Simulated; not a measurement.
# Na6Al2P4, r2SCAN: a self-consistent calculation at fixed positions

Program: an electronic-structure code (development build), plane waves with its own PAW datasets. The cell is a slab in vacuum. It was generated, and needn't be a real material.

## Input

Lengths are in Å, energies in eV and positions fractional. Keys for the starting density, mixing and convergence are left out.

```yaml
crystal:
  lattice:
    - [6.220295, 0.0, 0.0]
    - [3.585781, 7.775981, 0.0]
    - [0.0, 0.0, 13.691917]
  atoms:
    - { symbol: Na, position: [0.038587, 0.409037, 0.417048] }
    - { symbol: Na, position: [0.530843, 0.420918, 0.423385] }
    - { symbol: Al, position: [0.143628, 0.19171, 0.19166] }
    - { symbol: Al, position: [0.63362, 0.191506, 0.201843] }
    - { symbol: P, position: [0.936513, 0.121196, 0.325317] }
    - { symbol: P, position: [0.864097, 0.259732, 0.054424] }
    - { symbol: P, position: [0.29552, 0.418211, 0.246164] }
    - { symbol: P, position: [0.526046, 0.944305, 0.156449] }
    - { symbol: Na, position: [0.300579, 0.407828, 0.030632] }
    - { symbol: Na, position: [0.48636, 0.975595, 0.360182] }
    - { symbol: Na, position: [0.083639, 0.810897, 0.200934] }
    - { symbol: Na, position: [0.706524, 0.558343, 0.194571] }
kpoints:
  mp_grid: { grid: [3, 3, 1], shift: [0.5, 0.0, 0.0] }
magnetization:
  spin_polarized: false
scf:
  occupations: { method: fermi_dirac }
  lower_state_search: "off"
hamiltonian:
  pseudopotentials: { kind: paw }
  xc: r2scan
basis:
  ecutwfc: 500
```

## Result

- Free energy: -13051.9641 eV per cell, -1087.6637 eV per atom (its zero depends on the PAW datasets)
- Energy extrapolated to zero smearing: -13051.8704 eV per cell
- Valence electrons: 80
- k-points at the start of the run: 5
- Spin: not polarised

Electrons near each atom are the smooth valence density's integral over a sphere (radii in Å: Na 1.40, Al 1.40, P 1.39). The spheres may overlap, only waves up to 11 Å⁻¹ are summed, and the values aren't ionic charges.

| Atom | Electrons |
|---|---|
| Na 1 | 8.23 |
| Na 2 | 8.23 |
| Al 3 | 2.08 |
| Al 4 | 2.18 |
| P 5 | 4.45 |
| P 6 | 4.27 |
| P 7 | 4.54 |
| P 8 | 4.35 |
| Na 9 | 8.14 |
| Na 10 | 8.21 |
| Na 11 | 8.17 |
| Na 12 | 8.20 |

Long-wave Fourier components of the smooth valence density, as the integral over the cell of the density times exp(-iG·r), in electrons:

| h k l | d, Å | Re | Im |
|---|---|---|---|
| 0 0 1 | 13.692 | 0.48 | -53.6 |
| 0 1 0 | 7.776 | -12.5 | -13.7 |
| 0 0 2 | 6.846 | -6.84 | 2.87 |
| 0 1 1 | 6.762 | -2.85 | 4.61 |
| 0 1 -1 | 6.762 | 2.49 | -0.29 |
| 1 1 0 | 5.891 | -2.35 | 1.28 |
| 1 0 0 | 5.649 | -4.43 | -3.32 |
| 1 1 1 | 5.412 | 1.17 | 6.31 |
| 1 1 -1 | 5.412 | 4.60 | 3.77 |
| 1 0 1 | 5.222 | 2.82 | -0.67 |
| 1 0 -1 | 5.222 | 2.39 | -4.93 |
| 0 1 2 | 5.138 | -3.12 | -13.7 |
| 0 1 -2 | 5.138 | -21.0 | -14.5 |
| 0 0 3 | 4.564 | -1.13 | -12.7 |

This state isn't known to be the ground state.
